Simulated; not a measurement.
# ZrTe4Ag2Cs2Pd, PBE: a self-consistent calculation at fixed positions

Program: an electronic-structure code (development build), plane waves with its own PAW datasets. The cell is a crystal's, with a point defect. It was generated, and needn't be a real material.

## Input

Lengths are in Å, energies in eV and positions fractional. Keys for the starting density, mixing and convergence are left out.

```yaml
crystal:
  lattice:
    - [6.61574, 0.036067, -0.011043]
    - [3.265851, -7.713392, 0.008128]
    - [0.01106, 0.011734, -6.572465]
  atoms:
    - { symbol: Zr, position: [0.010812, 0.974398, 0.032139] }
    - { symbol: Te, position: [0.126584, 0.190349, 0.260714] }
    - { symbol: Te, position: [0.881364, 0.768765, 0.232072] }
    - { symbol: Te, position: [0.381397, 0.799922, 0.773038] }
    - { symbol: Te, position: [0.617697, 0.199544, 0.767765] }
    - { symbol: Ag, position: [0.945177, 0.002592, 0.526903] }
    - { symbol: Ag, position: [0.504201, 0.032357, 0.970176] }
    - { symbol: Cs, position: [0.508831, 0.476041, 0.260548] }
    - { symbol: Cs, position: [0.033584, 0.506728, 0.736085] }
    - { symbol: Pd, position: [0.558237, 0.03539, 0.435136] }
kpoints:
  mp_grid: { grid: [3, 3, 3], shift: [0.0, 0.5, 0.5] }
magnetization:
  spin_polarized: false
scf:
  occupations: { method: fermi_dirac }
  lower_state_search: "off"
hamiltonian:
  pseudopotentials: { kind: paw }
  xc: pbe
basis:
  ecutwfc: 420
```

## Result

- Free energy: -65603.9902 eV per cell, -6560.3990 eV per atom (its zero depends on the PAW datasets)
- Energy extrapolated to zero smearing: -65603.9877 eV per cell
- Valence electrons: 150
- k-points at the start of the run: 14
- Spin: not polarised

Electrons near each atom are the smooth valence density's integral over a sphere (radii in Å: Zr 1.40, Te 1.40, Ag 1.40, Cs 1.40, Pd 1.40). The spheres may overlap, only waves up to 11 Å⁻¹ are summed, and the values aren't ionic charges.

| Atom | Electrons |
|---|---|
| Zr 1 | 10.07 |
| Te 2 | 14.20 |
| Te 3 | 14.27 |
| Te 4 | 14.14 |
| Te 5 | 14.43 |
| Ag 6 | 18.12 |
| Ag 7 | 18.35 |
| Cs 8 | 6.69 |
| Cs 9 | 6.69 |
| Pd 10 | 17.27 |

Long-wave Fourier components of the smooth valence density, as its integral over the cell times exp(-iG·r), in electrons:

| h k l | d, Å | Re | Im |
|---|---|---|---|
| 0 1 0 | 7.731 | 63.4 | -5.74 |
| 0 0 1 | 6.572 | -2.06 | -2.49 |
| 1 0 0 | 6.106 | -7.01 | 9.72 |
| 1 1 0 | 6.058 | -6.21 | 20.1 |
| 0 1 -1 | 5.016 | -3.00 | 4.62 |
| 0 1 1 | 4.999 | -4.52 | 3.92 |
| 1 0 1 | 4.484 | -9.00 | -30.9 |
| 1 0 -1 | 4.464 | -13.0 | 13.1 |
| 1 1 1 | 4.458 | -9.38 | 8.10 |
| 1 1 -1 | 4.451 | -8.83 | -21.7 |
| 1 -1 0 | 4.087 | -7.89 | -0.35 |
| 1 2 0 | 4.045 | -0.24 | 15.5 |
| 0 2 0 | 3.865 | 18.4 | -14.1 |
| 1 -1 1 | 3.478 | -14.0 | -51.5 |

This state isn't known to be the ground state.
